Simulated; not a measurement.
# CrZn, PBE: a self-consistent calculation at fixed positions

Program: an electronic-structure code (development build), plane waves with its own PAW datasets. The cell is a known structure type with other elements put in, then strained and with its atoms displaced. It was generated, and needn't be a real material.

## Input

Lengths are in Å, energies in eV and positions fractional. Keys for the starting density, mixing and convergence are left out.

```yaml
crystal:
  lattice:
    - [2.838862, 0.048988, -0.030397]
    - [0.048988, 2.783133, -0.017035]
    - [-0.030397, -0.017035, 2.800109]
  atoms:
    - { symbol: Cr, position: [0.97921, 0.982874, 0.996283] }
    - { symbol: Zn, position: [0.476621, 0.498118, 0.485613] }
kpoints:
  mp_grid: { grid: [6, 6, 6], shift: [0.0, 0.5, 0.5] }
magnetization:
  spin_polarized: true
  magnetic_field: 34.39
scf:
  occupations: { method: gaussian, width: 0.2668 }
hamiltonian:
  pseudopotentials: { kind: paw }
  xc: pbe
basis:
  ecutwfc: 420
```

## Result

- Free energy: -6695.4473 eV per cell, -3347.7236 eV per atom (its zero depends on the PAW datasets)
- Energy extrapolated to zero smearing: -6695.4074 eV per cell
- Valence electrons: 26
- k-points at the start of the run: 108
- Spin: collinear
- Total spin moment of the cell: about 0.8 μB

Electrons near each atom are the smooth valence density's integral over a sphere (radii in Å: Cr 1.40, Zn 1.40). The spheres may overlap, only waves up to 11 Å⁻¹ are summed, and the values aren't ionic charges. The spin moments are the program's own, from other spheres that don't overlap.

| Atom | Electrons | Spin moment, μB |
|---|---|---|
| Cr 1 | 13.90 | 0.73 |
| Zn 2 | 12.15 | 0.00 |

Long-wave Fourier components of the smooth valence density, as its integral over the cell times exp(-iG·r), in electrons:

| h k l | d, Å | Re | Im |
|---|---|---|---|
| 1 0 0 | 2.837 | 0.90 | -0.02 |
| 0 0 1 | 2.800 | 0.89 | -0.53 |
| 0 1 0 | 2.782 | 0.80 | 0.87 |
| 1 1 0 | 2.022 | 12.7 | 2.57 |
| 1 0 -1 | 2.014 | 12.9 | 1.07 |
| 0 1 -1 | 1.985 | 12.7 | 0.05 |
| 1 0 1 | 1.972 | 12.4 | 2.45 |
| 0 1 1 | 1.962 | 12.5 | 1.47 |
| 1 -1 0 | 1.953 | 12.5 | 0.98 |
| 1 1 -1 | 1.658 | -0.20 | 0.75 |
| 1 1 1 | 1.621 | -0.15 | 0.03 |
| 1 -1 -1 | 1.607 | -0.15 | -0.23 |
| 1 -1 1 | 1.597 | -0.05 | -0.91 |
| 2 0 0 | 1.419 | 8.28 | 2.36 |

This state isn't known to be the ground state.
